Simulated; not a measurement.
# Cs4As6, r2SCAN with spin-orbit coupling: a self-consistent calculation at fixed positions

Program: an electronic-structure code (development build), plane waves with its own PAW datasets. The cell is a known structure type with other elements put in, at an estimated volume. It was generated, and needn't be a real material.

## Input

Lengths are in Å, energies in eV and positions fractional. Keys for the starting density, mixing and convergence are left out.

```yaml
crystal:
  lattice:
    - [-5.046941, 0.0, 4.776677]
    - [5.046941, 0.0, 4.776677]
    - [0.0, 7.591161, 4.776677]
  atoms:
    - { symbol: Cs, position: [0.75, 0.25, 0.5] }
    - { symbol: Cs, position: [0.25, 0.75, 0.5] }
    - { symbol: As, position: [0.1246, 0.1246, 0.1424] }
    - { symbol: As, position: [0.267, 0.267, 0.8576] }
    - { symbol: As, position: [0.8754, 0.8754, 0.8576] }
    - { symbol: As, position: [0.733, 0.733, 0.1424] }
    - { symbol: As, position: [0.8565, 0.8565, 0.287] }
    - { symbol: As, position: [0.1435, 0.1435, 0.713] }
    - { symbol: Cs, position: [0.71227, 0.28773, 0.0] }
    - { symbol: Cs, position: [0.28773, 0.71227, 0.0] }
kpoints:
  mp_grid: { grid: [3, 3, 3], shift: [0.0, 0.0, 0.5] }
magnetization:
  noncollinear: true
  spin_orbit: true
scf:
  occupations: { method: fermi_dirac }
hamiltonian:
  pseudopotentials: { kind: paw_fr }
  xc: r2scan
basis:
  ecutwfc: 500
```

## Result

- Free energy: -51865.6918 eV per cell, -5186.5692 eV per atom (its zero depends on the PAW datasets)
- Energy extrapolated to zero smearing: -51865.6912 eV per cell
- Valence electrons: 126
- k-points at the start of the run: 27 (the crystal's symmetry wasn't imposed)
- Spin: spinor wavefunctions, with every site's spin moment under 0.01 μB

Electrons near each atom are the smooth valence density's integral over a sphere (radii in Å: Cs 1.40, As 1.40). The spheres may overlap, only waves up to 11 Å⁻¹ are summed, and the values aren't ionic charges.

| Atom | Electrons |
|---|---|
| Cs 1 | 6.69 |
| Cs 2 | 6.69 |
| As 3 | 14.55 |
| As 4 | 14.55 |
| As 5 | 14.55 |
| As 6 | 14.55 |
| As 7 | 14.53 |
| As 8 | 14.53 |
| Cs 9 | 6.71 |
| Cs 10 | 6.71 |

Long-wave Fourier components of the smooth valence density, as its integral over the cell times exp(-iG·r), in electrons:

| h k l | d, Å | Re | Im |
|---|---|---|---|
| 0 0 1 | 7.591 | 28.7 | 0.00 |
| 0 1 0 | 6.311 | 30.0 | 0.00 |
| 0 1 1 | 6.311 | 30.0 | 0.00 |
| 1 0 0 | 6.311 | 30.0 | 0.00 |
| 1 0 1 | 6.311 | 30.0 | 0.00 |
| 1 -1 0 | 5.047 | 55.0 | 0.00 |
| 1 1 1 | 4.777 | -14.3 | 0.00 |
| 1 -1 1 | 4.203 | 25.4 | 0.00 |
| 1 -1 -1 | 4.203 | 25.4 | 0.00 |
| 0 1 2 | 4.089 | -20.4 | 0.00 |
| 0 1 -1 | 4.089 | -20.4 | 0.00 |
| 1 0 2 | 4.089 | -20.4 | 0.00 |
| 1 0 -1 | 4.089 | -20.4 | 0.00 |
| 1 1 0 | 4.043 | -10.0 | 0.00 |

This state isn't known to be the ground state.
